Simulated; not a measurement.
# KSr3F8, r2SCAN: a self-consistent calculation at fixed positions

Program: an electronic-structure code (development build), plane waves with its own PAW datasets. The cell is a known structure type with other elements put in, at an estimated volume. It was generated, and needn't be a real material.

## Input

Lengths are in Å, energies in eV and positions fractional. Keys for the starting density, mixing and convergence are left out.

```yaml
crystal:
  lattice:
    - [0.0, 5.80657, 0.0]
    - [5.80657, 0.0, 0.0]
    - [2.903285, 2.903285, -5.788003]
  atoms:
    - { symbol: K, position: [0.0, 0.0, 0.0] }
    - { symbol: Sr, position: [0.25, 0.75, 0.5] }
    - { symbol: Sr, position: [0.75, 0.25, 0.5] }
    - { symbol: Sr, position: [0.5, 0.5, 0.0] }
    - { symbol: F, position: [0.35021, 0.35021, 0.76618] }
    - { symbol: F, position: [0.35021, 0.88361, 0.76618] }
    - { symbol: F, position: [0.88361, 0.88361, 0.76618] }
    - { symbol: F, position: [0.88361, 0.35021, 0.76618] }
    - { symbol: F, position: [0.64979, 0.11639, 0.23382] }
    - { symbol: F, position: [0.64979, 0.64979, 0.23382] }
    - { symbol: F, position: [0.11639, 0.64979, 0.23382] }
    - { symbol: F, position: [0.11639, 0.11639, 0.23382] }
kpoints:
  mp_grid: { grid: [4, 4, 3], shift: [0.5, 0.5, 0.0] }
magnetization:
  spin_polarized: false
scf:
  occupations: { method: fermi_dirac, width: 0.035 }
  lower_state_search: "off"
hamiltonian:
  pseudopotentials: { kind: paw }
  xc: r2scan
basis:
  ecutwfc: 500
```

## Result

- Free energy: -18704.1723 eV per cell, -1558.6810 eV per atom (its zero depends on the PAW datasets)
- Energy extrapolated to zero smearing: -18704.1275 eV per cell
- Valence electrons: 95
- k-points at the start of the run: 16
- Spin: not polarised

Electrons near each atom are the smooth valence density's integral over a sphere (radii in Å: K 1.40, Sr 1.40, F 0.96). The spheres may overlap, only waves up to 11 Å⁻¹ are summed, and the values aren't ionic charges.

| Atom | Electrons |
|---|---|
| K 1 | 8.14 |
| Sr 2 | 7.99 |
| Sr 3 | 7.99 |
| Sr 4 | 7.99 |
| F 5 | 6.70 |
| F 6 | 6.70 |
| F 7 | 6.70 |
| F 8 | 6.70 |
| F 9 | 6.70 |
| F 10 | 6.70 |
| F 11 | 6.70 |
| F 12 | 6.70 |

Long-wave Fourier components of the smooth valence density, as its integral over the cell times exp(-iG·r), in electrons:

| h k l | d, Å | Re | Im |
|---|---|---|---|
| 0 0 1 | 5.788 | 5.35 | 0.00 |
| 0 1 0 | 5.190 | 4.09 | 0.00 |
| 0 1 1 | 5.190 | 4.09 | 0.00 |
| 1 0 0 | 5.190 | 4.09 | 0.00 |
| 1 0 1 | 5.190 | 4.09 | 0.00 |
| 1 1 1 | 4.106 | 0.68 | 0.00 |
| 1 -1 0 | 4.106 | 0.68 | 0.00 |
| 1 1 0 | 3.349 | 21.5 | 0.00 |
| 1 1 2 | 3.349 | 21.5 | 0.00 |
| 1 -1 1 | 3.349 | 21.5 | 0.00 |
| 1 -1 -1 | 3.349 | 21.5 | 0.00 |
| 0 1 2 | 3.214 | -2.49 | 0.00 |
| 0 1 -1 | 3.214 | -2.49 | 0.00 |
| 1 0 2 | 3.214 | -2.49 | 0.00 |

This state isn't known to be the ground state.
